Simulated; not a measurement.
# Tb2Cu10, PBE +U: a self-consistent calculation at fixed positions

Program: an electronic-structure code (development build), plane waves with its own PAW datasets. The cell is a known structure type with other elements put in, at an estimated volume. It was generated, and needn't be a real material.

## Input

Lengths are in Å, energies in eV and positions fractional. Keys for the starting density, mixing and convergence are left out.

```yaml
crystal:
  lattice:
    - [3.53717782, 3.53717782, 7.07435565]
    - [7.07435565, 3.53717782, 3.53717782]
    - [3.53717782, 7.07435565, 3.53717782]
  atoms:
    - { symbol: Tb, position: [0.0, 0.0, 0.0] }
    - { symbol: Tb, position: [0.5, 0.5, 0.5] }
    - { symbol: Cu, position: [0.125, 0.125, 0.125] }
    - { symbol: Cu, position: [0.625, 0.625, 0.625] }
    - { symbol: Cu, position: [0.3125, 0.3125, 0.3125] }
    - { symbol: Cu, position: [0.8125, 0.8125, 0.8125] }
    - { symbol: Cu, position: [0.0625, 0.5625, 0.0625] }
    - { symbol: Cu, position: [0.5625, 0.0625, 0.5625] }
    - { symbol: Cu, position: [0.0625, 0.5625, 0.5625] }
    - { symbol: Cu, position: [0.5625, 0.0625, 0.0625] }
    - { symbol: Cu, position: [0.0625, 0.0625, 0.5625] }
    - { symbol: Cu, position: [0.5625, 0.5625, 0.0625] }
kpoints:
  mp_grid: { grid: [4, 4, 4], shift: [0.5, 0.5, 0.5] }
magnetization:
  spin_polarized: true
scf:
  occupations: { method: gaussian, width: 0.0437 }
hamiltonian:
  pseudopotentials: { kind: paw }
  xc: pbe
  hubbard:
    projectors: all-electron-ortho-atomic
    sites:
      - { species: Cu, l: d, u: 6.44, j: 0.51 }
      - { species: Tb, l: f, u: 7.92, j: 0.48 }
basis:
  ecutwfc: 420
```

## Result

- Free energy: -86134.4407 eV per cell, -7177.8701 eV per atom (its zero depends on the PAW datasets)
- Energy extrapolated to zero smearing: -86134.4371 eV per cell
- Valence electrons: 228
- k-points at the start of the run: 10
- Spin: collinear

Electrons near each atom are the smooth valence density's integral over a sphere (radii in Å: Tb 1.40, Cu 1.40). The spheres may overlap, only waves up to 11 Å⁻¹ are summed, and the values aren't ionic charges. The spin moments are the program's own, from other spheres that don't overlap.

| Atom | Electrons | Spin moment, μB |
|---|---|---|
| Tb 1 | 16.61 | 6.12 |
| Tb 2 | 16.61 | 6.12 |
| Cu 3 | 18.22 | 0.02 |
| Cu 4 | 18.22 | 0.02 |
| Cu 5 | 18.72 | 0.01 |
| Cu 6 | 18.72 | 0.01 |
| Cu 7 | 18.71 | 0.03 |
| Cu 8 | 18.71 | 0.03 |
| Cu 9 | 18.71 | 0.03 |
| Cu 10 | 18.71 | 0.03 |
| Cu 11 | 18.71 | 0.03 |
| Cu 12 | 18.71 | 0.03 |

Long-wave Fourier components of the smooth valence density, as its integral over the cell times exp(-iG·r), in electrons:

| h k l | d, Å | Re | Im |
|---|---|---|---|
| 0 1 1 | 4.084 | -18.3 | 13.5 |
| 1 0 1 | 4.084 | -18.3 | 13.5 |
| 1 1 0 | 4.084 | -18.3 | 13.5 |
| 2 2 2 | 4.084 | -18.2 | -13.5 |
| 1 1 2 | 3.537 | -5.59 | -0.01 |
| 1 2 1 | 3.537 | -5.59 | -0.01 |
| 2 1 1 | 3.537 | -5.59 | -0.01 |
| 0 1 -1 | 2.501 | 46.1 | 0.00 |
| 1 0 -1 | 2.501 | 46.1 | 0.00 |
| 1 -1 0 | 2.501 | 46.1 | 0.00 |
| 2 3 3 | 2.501 | 46.1 | 0.00 |
| 3 2 3 | 2.501 | 46.1 | 0.00 |
| 3 3 2 | 2.501 | 46.1 | 0.00 |
| 0 0 2 | 2.133 | 50.3 | -57.8 |

This state isn't known to be the ground state. An open f shell has many self-consistent states, and a run often ends in a higher one.
